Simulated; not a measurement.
# Sr5Cl10, a composed functional: a self-consistent calculation at fixed positions

Program: an electronic-structure code (development build), plane waves with its own PAW datasets. The cell is a slab in vacuum. It was generated, and needn't be a real material.

## Input

Lengths are in Å, energies in eV and positions fractional. Keys for the starting density, mixing and convergence are left out.

```yaml
crystal:
  lattice:
    - [5.256599, 0.0, 0.0]
    - [2.519514, -4.16059, 0.0]
    - [0.0, 0.0, 35.28025498]
  atoms:
    - { symbol: Sr, position: [0.167631, 0.169069, 0.25218255] }
    - { symbol: Sr, position: [0.493576, 0.452962, 0.38719129] }
    - { symbol: Sr, position: [0.84453, 0.845294, 0.49438224] }
    - { symbol: Sr, position: [0.045055, 0.238514, 0.60748376] }
    - { symbol: Sr, position: [0.449853, 0.580981, 0.72670194] }
    - { symbol: Cl, position: [0.530258, 0.434382, 0.29935903] }
    - { symbol: Cl, position: [0.879204, 0.777116, 0.40631029] }
    - { symbol: Cl, position: [0.11443, 0.206951, 0.53773637] }
    - { symbol: Cl, position: [0.391562, 0.561129, 0.64459048] }
    - { symbol: Cl, position: [0.694293, 0.923502, 0.75907204] }
    - { symbol: Cl, position: [0.857101, 0.802482, 0.24092796] }
    - { symbol: Cl, position: [0.157121, 0.164682, 0.35851007] }
    - { symbol: Cl, position: [0.406844, 0.48626, 0.46308984] }
    - { symbol: Cl, position: [0.724249, 0.867734, 0.58935984] }
    - { symbol: Cl, position: [0.039526, 0.226303, 0.69619943] }
kpoints:
  mp_grid: { grid: [4, 4, 1], shift: [0.0, 0.0, 0.0] }
magnetization:
  spin_polarized: false
scf:
  occupations: { method: fermi_dirac }
  lower_state_search: "off"
hamiltonian:
  pseudopotentials: { kind: paw }
  xc: { exchange: r2scan, correlation: pbe }
efield:
  axis: 3
  dipole_correction: true
basis:
  ecutwfc: 500
```

## Result

- Free energy: -28649.1032 eV per cell, -1909.9402 eV per atom (its zero depends on the PAW datasets)
- Energy extrapolated to zero smearing: -28649.0932 eV per cell
- Valence electrons: 120
- k-points at the start of the run: 10
- Spin: not polarised

Electrons near each atom are the smooth valence density's integral over a sphere (radii in Å: Sr 1.40, Cl 1.28). The spheres may overlap, only waves up to 11 Å⁻¹ are summed, and the values aren't ionic charges.

| Atom | Electrons |
|---|---|
| Sr 1 | 7.92 |
| Sr 2 | 7.99 |
| Sr 3 | 7.92 |
| Sr 4 | 8.05 |
| Sr 5 | 7.95 |
| Cl 6 | 6.23 |
| Cl 7 | 6.31 |
| Cl 8 | 6.34 |
| Cl 9 | 6.28 |
| Cl 10 | 6.27 |
| Cl 11 | 6.30 |
| Cl 12 | 6.27 |
| Cl 13 | 6.34 |
| Cl 14 | 6.30 |
| Cl 15 | 6.29 |

Long-wave Fourier components of the smooth valence density, as its integral over the cell times exp(-iG·r), in electrons:

| h k l | d, Å | Re | Im |
|---|---|---|---|
| 0 0 1 | 35.280 | -64.4 | -0.76 |
| 0 0 2 | 17.640 | -15.6 | -1.78 |
| 0 0 3 | 11.760 | 17.3 | 0.61 |
| 0 0 4 | 8.820 | 11.7 | 4.41 |
| 0 0 5 | 7.056 | 2.37 | -2.26 |
| 0 0 6 | 5.880 | -21.9 | -5.50 |
| 0 0 7 | 5.040 | -0.92 | 3.77 |
| 1 0 0 | 4.496 | 3.25 | -0.70 |
| 1 0 1 | 4.460 | -6.71 | -1.84 |
| 1 0 -1 | 4.460 | -1.57 | 3.63 |
| 0 0 8 | 4.410 | 27.3 | 6.82 |
| 1 1 0 | 4.391 | 0.47 | 1.62 |
| 1 1 1 | 4.358 | 4.98 | -1.25 |
| 1 1 -1 | 4.358 | -7.30 | -5.06 |

This state isn't known to be the ground state.
